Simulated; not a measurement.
# Na2Se, PBE: a self-consistent calculation at fixed positions

Program: an electronic-structure code (development build), plane waves with its own PAW datasets. The cell is a known structure type with other elements put in, then strained and with its atoms displaced. It was generated, and needn't be a real material.

## Input

Lengths are in Å, energies in eV and positions fractional. Keys for the starting density, mixing and convergence are left out.

```yaml
crystal:
  lattice:
    - [-0.022218, 3.345089, 3.345102]
    - [3.322042, 0.031277, 3.291608]
    - [3.349238, 3.318791, 0.00408]
  atoms:
    - { symbol: Na, position: [0.217414, 0.351287, 0.25898] }
    - { symbol: Na, position: [0.752949, 0.732293, 0.739862] }
    - { symbol: Se, position: [0.040819, 0.022094, 0.00574] }
kpoints:
  mp_grid: { grid: [5, 5, 5], shift: [0.5, 0.0, 0.0] }
magnetization:
  spin_polarized: false
scf:
  occupations: { method: fermi_dirac }
  lower_state_search: "off"
hamiltonian:
  pseudopotentials: { kind: paw }
  xc: pbe
basis:
  ecutwfc: 420
```

## Result

- Free energy: -8444.7518 eV per cell, -2814.9173 eV per atom (its zero depends on the PAW datasets)
- Energy extrapolated to zero smearing: -8444.7518 eV per cell
- Valence electrons: 34
- k-points at the start of the run: 63
- Spin: not polarised

Electrons near each atom are the smooth valence density's integral over a sphere (radii in Å: Na 1.40, Se 1.40). The spheres may overlap, only waves up to 11 Å⁻¹ are summed, and the values aren't ionic charges.

| Atom | Electrons |
|---|---|
| Na 1 | 8.38 |
| Na 2 | 8.36 |
| Se 3 | 15.12 |

Long-wave Fourier components of the smooth valence density, as its integral over the cell times exp(-iG·r), in electrons:

| h k l | d, Å | Re | Im |
|---|---|---|---|
| 1 0 0 | 3.880 | 13.9 | -3.09 |
| 1 1 1 | 3.846 | 16.0 | -6.06 |
| 0 0 1 | 3.839 | 11.8 | -0.46 |
| 0 1 0 | 3.798 | 7.39 | -0.36 |
| 0 1 1 | 3.346 | -0.61 | 1.18 |
| 1 0 1 | 3.316 | -2.58 | -4.70 |
| 1 1 0 | 3.316 | -2.40 | -2.24 |
| 1 0 -1 | 2.373 | 20.5 | -0.93 |
| 2 1 1 | 2.365 | 18.6 | -6.59 |
| 1 1 2 | 2.357 | 18.9 | -5.84 |
| 1 -1 0 | 2.353 | 18.7 | 2.60 |
| 1 2 1 | 2.338 | 15.8 | -8.57 |
| 0 1 -1 | 2.325 | 19.6 | -3.84 |
| 1 -1 -1 | 2.025 | 2.50 | -2.56 |

This state isn't known to be the ground state.
